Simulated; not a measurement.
# Au2Sc2O6Sr2CuBr, PBEsol +U: a self-consistent calculation at fixed positions

Program: an electronic-structure code (development build), plane waves with its own PAW datasets. The cell is a stack of two films. It was generated, and needn't be a real material.

## Input

Lengths are in Å, energies in eV and positions fractional. Keys for the starting density, mixing and convergence are left out.

```yaml
crystal:
  lattice:
    - [3.705697, -0.002171, -0.002044]
    - [1.854727, -3.214415, 0.003517]
    - [-0.012519, -0.032104, 22.72623]
  atoms:
    - { symbol: Au, position: [0.631387, 0.571287, 0.181576] }
    - { symbol: Au, position: [0.979651, 0.831136, 0.415814] }
    - { symbol: Sc, position: [0.344875, 0.24642, 0.074261] }
    - { symbol: Sc, position: [0.297419, 0.197842, 0.302635] }
    - { symbol: O, position: [0.650635, 0.502447, 0.108547] }
    - { symbol: O, position: [0.055534, 0.846855, 0.331063] }
    - { symbol: O, position: [0.657061, 0.495873, 0.254377] }
    - { symbol: O, position: [0.993256, 0.90729, 0.03803] }
    - { symbol: Sr, position: [0.263108, 0.980776, 0.642825] }
    - { symbol: Sr, position: [0.557287, 0.326909, 0.919014] }
    - { symbol: Cu, position: [0.898899, 0.60893, 0.782866] }
    - { symbol: Br, position: [0.610938, 0.277485, 0.521853] }
    - { symbol: O, position: [0.954103, 0.564042, 0.679001] }
    - { symbol: O, position: [0.937523, 0.644184, 0.887922] }
kpoints:
  mp_grid: { grid: [6, 6, 1], shift: [0.0, 0.0, 0.5] }
magnetization:
  spin_polarized: true
scf:
  occupations: { method: fermi_dirac }
hamiltonian:
  pseudopotentials: { kind: paw }
  xc: pbesol
  hubbard:
    projectors: atomic
    sites: [{ species: Cu, l: d, u: 6.24, j: 0.92 }]
basis:
  ecutwfc: 420
```

## Result

- Free energy: -49915.1613 eV per cell, -3565.3687 eV per atom (its zero depends on the PAW datasets)
- Energy extrapolated to zero smearing: -49915.1246 eV per cell
- Valence electrons: 142
- k-points at the start of the run: 20
- Spin: collinear, with every site's spin moment under 0.01 μB

Electrons near each atom are the smooth valence density's integral over a sphere (radii in Å: Au 1.40, Sc 1.40, O 0.95, Sr 1.40, Cu 1.40, Br 1.40). The spheres may overlap, only waves up to 11 Å⁻¹ are summed, and the values aren't ionic charges.

| Atom | Electrons |
|---|---|
| Au 1 | 19.44 |
| Au 2 | 17.79 |
| Sc 3 | 9.63 |
| Sc 4 | 9.52 |
| O 5 | 6.00 |
| O 6 | 5.69 |
| O 7 | 5.93 |
| O 8 | 5.55 |
| Sr 9 | 8.34 |
| Sr 10 | 8.34 |
| Cu 11 | 17.96 |
| Br 12 | 5.99 |
| O 13 | 5.62 |
| O 14 | 5.63 |

Eigenvalues of the Hubbard occupation matrices (spin up; spin down):

- Cu 11 3d: 0.97 1.00 1.00 1.00 1.00; 0.97 1.00 1.00 1.00 1.00

Long-wave Fourier components of the smooth valence density, as its integral over the cell times exp(-iG·r), in electrons:

| h k l | d, Å | Re | Im |
|---|---|---|---|
| 0 0 1 | 22.726 | 6.61 | -16.9 |
| 0 0 2 | 11.363 | -18.0 | 2.66 |
| 0 0 3 | 7.575 | -4.11 | -16.2 |
| 0 0 4 | 5.681 | -10.5 | 2.34 |
| 0 0 5 | 4.545 | 2.30 | -5.36 |
| 0 0 6 | 3.788 | -10.8 | 6.88 |
| 0 0 7 | 3.247 | -19.5 | -10.3 |
| 0 1 0 | 3.213 | -22.3 | 17.8 |
| 1 1 0 | 3.212 | -8.28 | 4.85 |
| 1 0 0 | 3.209 | 15.6 | 16.1 |
| 0 1 1 | 3.183 | -24.5 | -12.5 |
| 1 1 1 | 3.180 | -12.1 | -31.8 |
| 0 1 -1 | 3.180 | -12.6 | -2.00 |
| 1 1 -1 | 3.180 | 2.67 | 17.7 |

This state isn't known to be the ground state.
